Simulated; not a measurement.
# Au3Sn, PBE: a self-consistent calculation at fixed positions

Program: an electronic-structure code (development build), plane waves with its own PAW datasets. The cell is a known structure type with other elements put in, at an estimated volume. It was generated, and needn't be a real material.

## Input

Lengths are in Å, energies in eV and positions fractional. Keys for the starting density, mixing and convergence are left out.

```yaml
crystal:
  lattice:
    - [4.275566, 0.0, 0.0]
    - [0.0, 4.275566, 0.0]
    - [0.0, 0.0, 3.907888]
  atoms:
    - { symbol: Au, position: [0.0, 0.5, 0.5] }
    - { symbol: Au, position: [0.5, 0.0, 0.5] }
    - { symbol: Sn, position: [0.0, 0.0, 0.0] }
    - { symbol: Au, position: [0.5, 0.5, 0.0] }
kpoints:
  mp_grid: { grid: [4, 4, 5], shift: [0.0, 0.0, 0.5] }
magnetization:
  spin_polarized: false
scf:
  occupations: { method: fermi_dirac }
  lower_state_search: "off"
hamiltonian:
  pseudopotentials: { kind: paw }
  xc: pbe
basis:
  ecutwfc: 420
```

## Result

- Free energy: -45471.8887 eV per cell, -11367.9722 eV per atom (its zero depends on the PAW datasets)
- Energy extrapolated to zero smearing: -45471.8460 eV per cell
- Valence electrons: 71
- k-points at the start of the run: 18
- Spin: not polarised

Electrons near each atom are the smooth valence density's integral over a sphere (radii in Å: Au 1.40, Sn 1.40). The spheres may overlap, only waves up to 11 Å⁻¹ are summed, and the values aren't ionic charges.

| Atom | Electrons |
|---|---|
| Au 1 | 17.91 |
| Au 2 | 17.91 |
| Sn 3 | 12.29 |
| Au 4 | 17.89 |

Long-wave Fourier components of the smooth valence density, as its integral over the cell times exp(-iG·r), in electrons:

| h k l | d, Å | Re | Im |
|---|---|---|---|
| 0 1 0 | 4.276 | -4.46 | 0.00 |
| 1 0 0 | 4.276 | -4.46 | 0.00 |
| 0 0 1 | 3.908 | -4.29 | 0.00 |
| 1 1 0 | 3.023 | -3.62 | 0.00 |
| 1 -1 0 | 3.023 | -3.62 | 0.00 |
| 0 1 1 | 2.885 | -3.45 | 0.00 |
| 0 1 -1 | 2.885 | -3.45 | 0.00 |
| 1 0 1 | 2.885 | -3.45 | 0.00 |
| 1 0 -1 | 2.885 | -3.45 | 0.00 |
| 1 1 1 | 2.391 | 34.0 | 0.00 |
| 1 1 -1 | 2.391 | 34.0 | 0.00 |
| 1 -1 1 | 2.391 | 34.0 | 0.00 |
| 1 -1 -1 | 2.391 | 34.0 | 0.00 |
| 0 2 0 | 2.138 | 29.2 | 0.00 |

This state isn't known to be the ground state.
